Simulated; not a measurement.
# Se10Ge2, LDA: a self-consistent calculation at fixed positions

Program: an electronic-structure code (development build), plane waves with its own PAW datasets. The cell is a known structure type with other elements put in, at an estimated volume, with no exact symmetry. It was generated, and needn't be a real material.

## Input

Lengths are in Å, energies in eV and positions fractional. Keys for the starting density, mixing and convergence are left out.

```yaml
crystal:
  lattice:
    - [3.68761159, 6.46561536, 0.01914896]
    - [-3.4880463, 6.35039612, -0.25204562]
    - [0.29002308, -0.14379803, 7.96640793]
  atoms:
    - { symbol: Se, position: [0.357264, 0.333893, 0.542658] }
    - { symbol: Se, position: [0.682717, 0.647518, 0.031556] }
    - { symbol: Se, position: [0.331961, 0.328771, 0.961109] }
    - { symbol: Se, position: [0.691935, 0.660229, 0.458317] }
    - { symbol: Ge, position: [0.328368, 0.325423, 0.255724] }
    - { symbol: Ge, position: [0.651784, 0.65911, 0.731574] }
    - { symbol: Se, position: [0.147452, 0.160206, 0.244562] }
    - { symbol: Se, position: [0.851356, 0.308431, 0.734632] }
    - { symbol: Se, position: [0.68514, 0.162423, 0.247688] }
    - { symbol: Se, position: [0.847219, 0.826666, 0.747379] }
    - { symbol: Se, position: [0.165543, 0.681951, 0.25079] }
    - { symbol: Se, position: [0.300795, 0.862951, 0.759546] }
kpoints:
  mp_grid: { grid: [3, 3, 3], shift: [0.0, 0.5, 0.0] }
magnetization:
  spin_polarized: false
scf:
  occupations: { method: fermi_dirac }
  lower_state_search: "off"
hamiltonian:
  pseudopotentials: { kind: paw }
  xc: lda
total_charge: -2
basis:
  ecutwfc: 420
```

## Result

- Free energy: -62244.3517 eV per cell, -5187.0293 eV per atom (its zero depends on the PAW datasets)
- Energy extrapolated to zero smearing: -62244.0710 eV per cell
- Valence electrons: 190
- k-points at the start of the run: 14
- Spin: not polarised

Electrons near each atom are the smooth valence density's integral over a sphere (radii in Å: Se 1.40, Ge 1.40). The spheres may overlap, only waves up to 11 Å⁻¹ are summed, and the values aren't ionic charges.

| Atom | Electrons |
|---|---|
| Se 1 | 14.84 |
| Se 2 | 14.77 |
| Se 3 | 14.81 |
| Se 4 | 14.96 |
| Ge 5 | 13.85 |
| Ge 6 | 13.89 |
| Se 7 | 14.96 |
| Se 8 | 15.01 |
| Se 9 | 14.89 |
| Se 10 | 14.84 |
| Se 11 | 14.96 |
| Se 12 | 14.96 |

Long-wave Fourier components of the smooth valence density, as its integral over the cell times exp(-iG·r), in electrons:

| h k l | d, Å | Re | Im |
|---|---|---|---|
| 0 0 1 | 7.946 | -1.82 | 0.59 |
| 1 1 0 | 6.402 | -20.4 | -1.50 |
| 1 0 0 | 6.340 | -17.9 | 0.91 |
| 0 1 0 | 6.160 | -22.8 | -3.13 |
| 1 1 -1 | 5.080 | -30.4 | -1.33 |
| 0 1 -1 | 5.076 | 31.5 | -1.19 |
| 1 0 1 | 5.075 | -27.1 | -5.11 |
| 1 1 1 | 4.895 | 29.4 | -1.53 |
| 1 0 -1 | 4.844 | 28.6 | -3.41 |
| 0 1 1 | 4.684 | -27.7 | 0.25 |
| 0 0 2 | 3.973 | -52.5 | -3.25 |
| 2 1 0 | 3.721 | 45.0 | -7.65 |
| 1 2 0 | 3.613 | 44.8 | -2.33 |
| 1 -1 0 | 3.579 | 45.3 | -8.20 |

This state isn't known to be the ground state.
